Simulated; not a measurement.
# Gd3Mn11, a composed functional: a self-consistent calculation at fixed positions

Program: an electronic-structure code (development build), plane waves with its own PAW datasets. The cell is a known structure type with other elements put in, then strained and with its atoms displaced. It was generated, and needn't be a real material.

## Input

Lengths are in Å, energies in eV and positions fractional. Keys for the starting density, mixing and convergence are left out.

```yaml
crystal:
  lattice:
    - [-2.223109, 6.397323, 4.38586]
    - [4.496694, 0.007001, 0.014907]
    - [2.243785, 6.434615, -4.430612]
  atoms:
    - { symbol: Gd, position: [0.99138, 0.948528, 0.019249] }
    - { symbol: Mn, position: [0.509197, 0.526643, 0.492531] }
    - { symbol: Gd, position: [0.319339, 0.017144, 0.295351] }
    - { symbol: Gd, position: [0.701186, 0.005431, 0.687992] }
    - { symbol: Mn, position: [0.424723, 0.288812, 0.82365] }
    - { symbol: Mn, position: [0.146081, 0.303414, 0.557939] }
    - { symbol: Mn, position: [0.576535, 0.696778, 0.14752] }
    - { symbol: Mn, position: [0.85052, 0.717054, 0.419815] }
    - { symbol: Mn, position: [0.696718, 0.385925, 0.989601] }
    - { symbol: Mn, position: [0.011169, 0.34766, 0.307346] }
    - { symbol: Mn, position: [0.295127, 0.614913, 0.014007] }
    - { symbol: Mn, position: [0.993067, 0.638697, 0.688594] }
    - { symbol: Mn, position: [0.691027, 0.194434, 0.290953] }
    - { symbol: Mn, position: [0.307797, 0.796402, 0.702706] }
kpoints:
  mp_grid: { grid: [3, 5, 3], shift: [0.5, 0.0, 0.5] }
magnetization:
  spin_polarized: false
scf:
  occupations: { method: fermi_dirac }
  lower_state_search: "off"
hamiltonian:
  pseudopotentials: { kind: paw }
  xc: { exchange: { rpw86: 0.49, slater: 0.51 }, correlation: lda }
basis:
  ecutwfc: 420
```

## Result

- Free energy: -70693.0739 eV per cell, -5049.5053 eV per atom (its zero depends on the PAW datasets)
- Energy extrapolated to zero smearing: -70691.5478 eV per cell
- Valence electrons: 219
- k-points at the start of the run: 23
- Spin: not polarised

Electrons near each atom are the smooth valence density's integral over a sphere (radii in Å: Gd 1.40, Mn 1.40). The spheres may overlap, only waves up to 11 Å⁻¹ are summed, and the values aren't ionic charges.

| Atom | Electrons |
|---|---|
| Gd 1 | 15.82 |
| Mn 2 | 14.44 |
| Gd 3 | 15.91 |
| Gd 4 | 15.89 |
| Mn 5 | 14.38 |
| Mn 6 | 14.36 |
| Mn 7 | 14.47 |
| Mn 8 | 14.42 |
| Mn 9 | 14.51 |
| Mn 10 | 14.49 |
| Mn 11 | 14.41 |
| Mn 12 | 14.40 |
| Mn 13 | 14.47 |
| Mn 14 | 14.40 |

Long-wave Fourier components of the smooth valence density, as its integral over the cell times exp(-iG·r), in electrons:

| h k l | d, Å | Re | Im |
|---|---|---|---|
| 0 0 1 | 7.298 | -9.28 | -4.22 |
| 1 0 0 | 7.251 | -8.27 | 2.09 |
| 1 0 1 | 6.416 | 3.39 | -1.04 |
| 1 0 -1 | 4.415 | -24.1 | 1.54 |
| 0 1 1 | 4.248 | -6.81 | 2.04 |
| 1 -1 0 | 4.239 | 0.08 | -0.85 |
| 0 1 0 | 4.018 | -12.6 | 4.05 |
| 1 -1 -1 | 3.996 | -1.92 | -2.91 |
| 1 0 2 | 3.860 | 4.58 | 0.28 |
| 2 0 1 | 3.839 | -10.5 | -1.24 |
| 0 0 2 | 3.649 | -4.75 | -5.37 |
| 2 0 0 | 3.626 | -0.33 | 0.34 |
| 1 -1 1 | 3.406 | 3.29 | -10.4 |
| 1 1 1 | 3.405 | 3.30 | 4.23 |

This state isn't known to be the ground state.
